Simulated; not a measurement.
# Cs2AgAuRb6, a composed functional: a self-consistent calculation at fixed positions

Program: an electronic-structure code (development build), plane waves with its own PAW datasets. The cell is a known structure type with other elements put in, at an estimated volume. It was generated, and needn't be a real material.

## Input

Lengths are in Å, energies in eV and positions fractional. Keys for the starting density, mixing and convergence are left out.

```yaml
crystal:
  lattice:
    - [0.0, 5.804307, 5.804307]
    - [5.804307, 0.0, 5.804307]
    - [5.804307, 5.804307, 0.0]
  atoms:
    - { symbol: Cs, position: [0.25, 0.25, 0.25] }
    - { symbol: Cs, position: [0.75, 0.75, 0.75] }
    - { symbol: Ag, position: [0.5, 0.5, 0.5] }
    - { symbol: Au, position: [0.0, 0.0, 0.0] }
    - { symbol: Rb, position: [0.76, 0.24, 0.24] }
    - { symbol: Rb, position: [0.24, 0.76, 0.24] }
    - { symbol: Rb, position: [0.24, 0.76, 0.76] }
    - { symbol: Rb, position: [0.76, 0.24, 0.76] }
    - { symbol: Rb, position: [0.24, 0.24, 0.76] }
    - { symbol: Rb, position: [0.76, 0.76, 0.24] }
kpoints:
  mp_grid: { grid: [3, 3, 3], shift: [0.0, 0.0, 0.0] }
magnetization:
  spin_polarized: false
scf:
  occupations: { method: fermi_dirac, width: 0.0448 }
  lower_state_search: "off"
hamiltonian:
  pseudopotentials: { kind: paw }
  xc: { exchange: pbe, correlation: lyp }
basis:
  ecutwfc: 420
```

## Result

- Free energy: -51649.8237 eV per cell, -5164.9824 eV per atom (its zero depends on the PAW datasets)
- Energy extrapolated to zero smearing: -51649.7908 eV per cell
- Valence electrons: 110
- k-points at the start of the run: 4
- Spin: not polarised

Electrons near each atom are the smooth valence density's integral over a sphere (radii in Å: Cs 1.40, Ag 1.40, Au 1.40, Rb 1.40). The spheres may overlap, only waves up to 11 Å⁻¹ are summed, and the values aren't ionic charges.

| Atom | Electrons |
|---|---|
| Cs 1 | 6.68 |
| Cs 2 | 6.68 |
| Ag 3 | 18.16 |
| Au 4 | 18.14 |
| Rb 5 | 7.57 |
| Rb 6 | 7.57 |
| Rb 7 | 7.57 |
| Rb 8 | 7.57 |
| Rb 9 | 7.57 |
| Rb 10 | 7.57 |

Long-wave Fourier components of the smooth valence density, as its integral over the cell times exp(-iG·r), in electrons:

| h k l | d, Å | Re | Im |
|---|---|---|---|
| 0 1 0 | 6.702 | 2.52 | 0.00 |
| 1 0 0 | 6.702 | 2.52 | 0.00 |
| 0 0 1 | 6.702 | 2.52 | 0.00 |
| 1 1 1 | 6.702 | 2.52 | 0.00 |
| 0 1 1 | 5.804 | 35.2 | 0.00 |
| 1 0 1 | 5.804 | 35.2 | 0.00 |
| 1 1 0 | 5.804 | 35.2 | 0.00 |
| 1 -1 0 | 4.104 | 28.2 | 0.00 |
| 0 1 -1 | 4.104 | 28.2 | 0.00 |
| 1 0 -1 | 4.104 | 28.2 | 0.00 |
| 1 2 1 | 4.104 | 28.2 | 0.00 |
| 2 1 1 | 4.104 | 28.2 | 0.00 |
| 1 1 2 | 4.104 | 28.2 | 0.00 |
| 1 -1 1 | 3.500 | -1.27 | 0.00 |

This state isn't known to be the ground state.
